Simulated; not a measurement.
# K2CdSe2O6Br, PBEsol: a self-consistent calculation at fixed positions

Program: an electronic-structure code (development build), plane waves with its own PAW datasets. The cell is a crystal's, with a point defect. It was generated, and needn't be a real material.

## Input

Lengths are in Å, energies in eV and positions fractional. Keys for the starting density, mixing and convergence are left out.

```yaml
crystal:
  lattice:
    - [6.042739, -0.039792, 0.024844]
    - [-3.05583, 5.240675, 0.000285]
    - [0.050516, -3.46425, 6.066657]
  atoms:
    - { symbol: K, position: [0.797944, 0.608023, 0.417673] }
    - { symbol: K, position: [0.187678, 0.397393, 0.587943] }
    - { symbol: Cd, position: [0.02406, 0.008819, 0.014982] }
    - { symbol: Se, position: [0.618951, 0.228461, 0.876696] }
    - { symbol: Se, position: [0.406942, 0.808116, 0.141534] }
    - { symbol: O, position: [0.739652, 0.026818, 0.740279] }
    - { symbol: O, position: [0.770924, 0.486841, 0.763225] }
    - { symbol: O, position: [0.298281, 0.016928, 0.761113] }
    - { symbol: O, position: [0.265659, 0.96777, 0.206937] }
    - { symbol: O, position: [0.75121, 0.976055, 0.214737] }
    - { symbol: O, position: [0.269568, 0.512219, 0.229098] }
    - { symbol: Br, position: [0.58486, 0.604783, 0.950235] }
kpoints:
  mp_grid: { grid: [4, 4, 3], shift: [0.5, 0.5, 0.5] }
magnetization:
  spin_polarized: false
scf:
  occupations: { method: fermi_dirac }
  lower_state_search: "off"
hamiltonian:
  pseudopotentials: { kind: paw }
  xc: pbesol
total_charge: -1
basis:
  ecutwfc: 420
```

## Result

- Free energy: -28142.2676 eV per cell, -2345.1890 eV per atom (its zero depends on the PAW datasets)
- Energy extrapolated to zero smearing: -28142.2001 eV per cell
- Valence electrons: 114
- k-points at the start of the run: 24
- Spin: not polarised

Electrons near each atom are the smooth valence density's integral over a sphere (radii in Å: K 1.40, Cd 1.40, Se 1.40, O 0.95, Br 1.40). The spheres may overlap, only waves up to 11 Å⁻¹ are summed, and the values aren't ionic charges.

| Atom | Electrons |
|---|---|
| K 1 | 7.84 |
| K 2 | 7.90 |
| Cd 3 | 18.99 |
| Se 4 | 17.15 |
| Se 5 | 17.59 |
| O 6 | 5.75 |
| O 7 | 5.77 |
| O 8 | 5.81 |
| O 9 | 6.00 |
| O 10 | 5.87 |
| O 11 | 5.58 |
| Br 12 | 7.68 |

Long-wave Fourier components of the smooth valence density, as its integral over the cell times exp(-iG·r), in electrons:

| h k l | d, Å | Re | Im |
|---|---|---|---|
| 0 0 1 | 6.075 | 33.2 | -0.43 |
| 1 -1 0 | 5.047 | 0.84 | -0.93 |
| 1 0 0 | 5.014 | -6.40 | 2.14 |
| 0 1 -1 | 5.012 | 1.78 | 5.71 |
| 1 -1 1 | 4.565 | 18.8 | -5.09 |
| 0 1 0 | 4.540 | 19.0 | 1.77 |
| 1 0 -1 | 4.497 | 11.5 | 0.89 |
| 1 0 1 | 3.444 | -19.6 | -0.76 |
| 1 -1 -1 | 3.435 | -12.0 | -0.55 |
| 0 1 -2 | 3.424 | -16.7 | 9.04 |
| 0 0 2 | 3.038 | -6.83 | -5.38 |
| 1 -2 1 | 3.033 | 34.2 | -3.05 |
| 2 -1 0 | 3.021 | 33.7 | -1.15 |
| 1 -1 2 | 3.003 | 44.8 | -2.86 |

This state isn't known to be the ground state.
